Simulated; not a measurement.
# Eu2Si2S8, r2SCAN: a self-consistent calculation at fixed positions

Program: an electronic-structure code (development build), plane waves with its own PAW datasets. The cell is a known structure type with other elements put in, at an estimated volume. It was generated, and needn't be a real material.

## Input

Lengths are in Å, energies in eV and positions fractional. Keys for the starting density, mixing and convergence are left out.

```yaml
crystal:
  lattice:
    - [-4.156336, 4.156336, 3.771025]
    - [4.156336, -4.156336, 3.771025]
    - [4.156336, 4.156336, -3.771025]
  atoms:
    - { symbol: Eu, position: [0.875, 0.125, 0.75] }
    - { symbol: Eu, position: [0.125, 0.875, 0.25] }
    - { symbol: Si, position: [0.375, 0.625, 0.75] }
    - { symbol: Si, position: [0.625, 0.375, 0.25] }
    - { symbol: S, position: [0.2603, 0.1948, 0.0655] }
    - { symbol: S, position: [0.1948, 0.6293, 0.9345] }
    - { symbol: S, position: [0.6293, 0.1948, 0.4345] }
    - { symbol: S, position: [0.1948, 0.2603, 0.5655] }
    - { symbol: S, position: [0.7397, 0.8052, 0.9345] }
    - { symbol: S, position: [0.8052, 0.7397, 0.4345] }
    - { symbol: S, position: [0.3707, 0.8052, 0.5655] }
    - { symbol: S, position: [0.8052, 0.3707, 0.0655] }
kpoints:
  mp_grid: { grid: [3, 3, 3], shift: [0.5, 0.5, 0.5] }
magnetization:
  spin_polarized: false
scf:
  occupations: { method: fermi_dirac, width: 0.0376 }
  lower_state_search: standard
hamiltonian:
  pseudopotentials: { kind: paw }
  xc: r2scan
basis:
  ecutwfc: 500
```

## Result

- Free energy: -26083.0677 eV per cell, -2173.5890 eV per atom (its zero depends on the PAW datasets)
- Energy extrapolated to zero smearing: -26083.0432 eV per cell
- Valence electrons: 90
- k-points at the start of the run: 14 (the crystal's symmetry wasn't imposed)
- Spin: not polarised

Electrons near each atom are the smooth valence density's integral over a sphere (radii in Å: Eu 1.40, Si 1.40, S 1.32). The spheres may overlap, only waves up to 11 Å⁻¹ are summed, and the values aren't ionic charges.

| Atom | Electrons |
|---|---|
| Eu 1 | 14.74 |
| Eu 2 | 14.74 |
| Si 3 | 4.52 |
| Si 4 | 4.52 |
| S 5 | 5.51 |
| S 6 | 5.51 |
| S 7 | 5.51 |
| S 8 | 5.51 |
| S 9 | 5.51 |
| S 10 | 5.51 |
| S 11 | 5.51 |
| S 12 | 5.51 |

Long-wave Fourier components of the smooth valence density, as its integral over the cell times exp(-iG·r), in electrons:

| h k l | d, Å | Re | Im |
|---|---|---|---|
| 0 1 0 | 5.586 | 15.1 | 0.01 |
| 0 1 -1 | 5.586 | -15.1 | 0.01 |
| 1 0 0 | 5.586 | 15.1 | 0.01 |
| 1 0 -1 | 5.586 | 15.1 | -0.01 |
| 1 -1 1 | 4.156 | -32.8 | 0.02 |
| 1 -1 -1 | 4.156 | 32.8 | 0.02 |
| 0 1 1 | 3.334 | 5.42 | -0.01 |
| 0 1 -2 | 3.334 | -5.42 | -0.01 |
| 1 0 1 | 3.334 | -5.42 | 0.01 |
| 1 0 -2 | 3.334 | -5.42 | -0.01 |
| 1 -2 0 | 3.334 | -5.42 | -0.02 |
| 1 -2 1 | 3.334 | -5.42 | 0.02 |
| 2 -1 0 | 3.334 | -5.42 | 0.02 |
| 2 -1 -1 | 3.334 | 5.42 | 0.02 |

This state isn't known to be the ground state.
